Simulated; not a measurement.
# Sn2Al2Sr3, PBE: a self-consistent calculation at fixed positions

Program: an electronic-structure code (development build), plane waves with its own PAW datasets. The cell is disordered. It was generated, and needn't be a real material.

## Input

Lengths are in Å, energies in eV and positions fractional. Keys for the starting density, mixing and convergence are left out.

```yaml
crystal:
  lattice:
    - [6.808293, -0.00254, -0.331626]
    - [0.591449, 5.088157, 0.169891]
    - [0.130226, 0.265357, 6.736505]
  atoms:
    - { symbol: Sn, position: [0.756887, 0.370144, 0.448373] }
    - { symbol: Sn, position: [0.268016, 0.92423, 0.065831] }
    - { symbol: Al, position: [0.421599, 0.407782, 0.971066] }
    - { symbol: Al, position: [0.01741, 0.789892, 0.736543] }
    - { symbol: Sr, position: [0.791304, 0.89903, 0.139656] }
    - { symbol: Sr, position: [0.231457, 0.433797, 0.402437] }
    - { symbol: Sr, position: [0.530236, 0.870046, 0.661479] }
kpoints:
  mp_grid: { grid: [3, 4, 3], shift: [0.5, 0.0, 0.5] }
magnetization:
  spin_polarized: false
scf:
  occupations: { method: fermi_dirac }
  lower_state_search: "off"
hamiltonian:
  pseudopotentials: { kind: paw }
  xc: pbe
basis:
  ecutwfc: 420
```

## Result

- Free energy: -23756.6159 eV per cell, -3393.8023 eV per atom (its zero depends on the PAW datasets)
- Energy extrapolated to zero smearing: -23756.5261 eV per cell
- Valence electrons: 64
- k-points at the start of the run: 19
- Spin: not polarised

Electrons near each atom are the smooth valence density's integral over a sphere (radii in Å: Sn 1.40, Al 1.40, Sr 1.40). The spheres may overlap, only waves up to 11 Å⁻¹ are summed, and the values aren't ionic charges.

| Atom | Electrons |
|---|---|
| Sn 1 | 12.23 |
| Sn 2 | 12.31 |
| Al 3 | 1.84 |
| Al 4 | 1.76 |
| Sr 5 | 8.05 |
| Sr 6 | 8.06 |
| Sr 7 | 8.09 |

Long-wave Fourier components of the smooth valence density, as its integral over the cell times exp(-iG·r), in electrons:

| h k l | d, Å | Re | Im |
|---|---|---|---|
| 1 0 0 | 6.768 | -5.60 | 0.19 |
| 0 0 1 | 6.719 | -4.25 | -10.4 |
| 0 1 0 | 5.077 | 5.38 | 4.26 |
| 1 0 -1 | 4.862 | 1.51 | -6.13 |
| 1 0 1 | 4.680 | 0.44 | -17.9 |
| 1 1 0 | 4.308 | 1.42 | -7.13 |
| 0 1 1 | 4.212 | 15.7 | 14.5 |
| 0 1 -1 | 3.906 | 22.8 | 10.7 |
| 1 -1 0 | 3.853 | -8.53 | -1.44 |
| 1 1 1 | 3.698 | 3.47 | -3.59 |
| 1 1 -1 | 3.559 | -2.27 | 3.68 |
| 1 -1 -1 | 3.466 | 8.06 | -3.69 |
| 2 0 0 | 3.384 | -21.3 | 2.69 |
| 0 0 2 | 3.360 | 11.5 | -5.83 |

This state isn't known to be the ground state.
